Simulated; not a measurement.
# Pt10V5, PBE: a self-consistent calculation at fixed positions

Program: an electronic-structure code (development build), plane waves with its own PAW datasets. The cell is a slab in vacuum. It was generated, and needn't be a real material.

## Input

Lengths are in Å, energies in eV and positions fractional. Keys for the starting density, mixing and convergence are left out.

```yaml
crystal:
  lattice:
    - [3.772684, 0.0, 0.0]
    - [-0.000146, 2.710721, 0.0]
    - [0.0, 0.0, 30.729237]
  atoms:
    - { symbol: Pt, position: [0.276567, 0.718031, 0.023126] }
    - { symbol: Pt, position: [0.761704, 0.294433, 0.161434] }
    - { symbol: Pt, position: [0.269979, 0.746678, 0.292685] }
    - { symbol: Pt, position: [0.791829, 0.185274, 0.423815] }
    - { symbol: Pt, position: [0.299677, 0.794295, 0.560982] }
    - { symbol: Pt, position: [0.243431, 0.729053, 0.109161] }
    - { symbol: Pt, position: [0.736987, 0.300327, 0.245906] }
    - { symbol: Pt, position: [0.220201, 0.784348, 0.381055] }
    - { symbol: Pt, position: [0.734434, 0.223135, 0.508125] }
    - { symbol: Pt, position: [0.242492, 0.672541, 0.647123] }
    - { symbol: V, position: [0.781955, 0.21472, 0.07401] }
    - { symbol: V, position: [0.297471, 0.780971, 0.196642] }
    - { symbol: V, position: [0.744898, 0.227836, 0.336485] }
    - { symbol: V, position: [0.251147, 0.797055, 0.464758] }
    - { symbol: V, position: [0.749302, 0.306249, 0.604998] }
kpoints:
  mp_grid: { grid: [5, 7, 1], shift: [0.5, 0.0, 0.0] }
magnetization:
  spin_polarized: false
scf:
  occupations: { method: fermi_dirac }
  lower_state_search: "off"
hamiltonian:
  pseudopotentials: { kind: paw }
  xc: pbe
basis:
  ecutwfc: 420
```

## Result

- Free energy: -139794.9578 eV per cell, -9319.6639 eV per atom (its zero depends on the PAW datasets)
- Energy extrapolated to zero smearing: -139794.7159 eV per cell
- Valence electrons: 245
- k-points at the start of the run: 18
- Spin: not polarised

Electrons near each atom are the smooth valence density's integral over a sphere (radii in Å: Pt 1.40, V 1.40). The spheres may overlap, only waves up to 11 Å⁻¹ are summed, and the values aren't ionic charges.

| Atom | Electrons |
|---|---|
| Pt 1 | 16.89 |
| Pt 2 | 17.40 |
| Pt 3 | 17.27 |
| Pt 4 | 17.58 |
| Pt 5 | 17.22 |
| Pt 6 | 17.37 |
| Pt 7 | 17.28 |
| Pt 8 | 17.50 |
| Pt 9 | 17.25 |
| Pt 10 | 17.01 |
| V 11 | 12.48 |
| V 12 | 12.60 |
| V 13 | 12.47 |
| V 14 | 12.64 |
| V 15 | 12.42 |

Long-wave Fourier components of the smooth valence density, as its integral over the cell times exp(-iG·r), in electrons:

| h k l | d, Å | Re | Im |
|---|---|---|---|
| 0 0 1 | 30.729 | -51.3 | -86.8 |
| 0 0 2 | 15.365 | 23.1 | -42.7 |
| 0 0 3 | 10.243 | 1.12 | -3.64 |
| 0 0 4 | 7.682 | -16.7 | -14.5 |
| 0 0 5 | 6.146 | 10.0 | -18.0 |
| 0 0 6 | 5.122 | -0.36 | 3.89 |
| 0 0 7 | 4.390 | -1.80 | -4.73 |
| 0 0 8 | 3.841 | 6.66 | -17.2 |
| 1 0 0 | 3.773 | -3.53 | -15.4 |
| 1 0 1 | 3.745 | 8.56 | -5.59 |
| 1 0 -1 | 3.745 | -8.40 | -4.83 |
| 1 0 2 | 3.664 | -6.44 | -0.66 |
| 1 0 -2 | 3.664 | 9.15 | -12.2 |
| 1 0 3 | 3.540 | -0.36 | -39.6 |

This state isn't known to be the ground state.
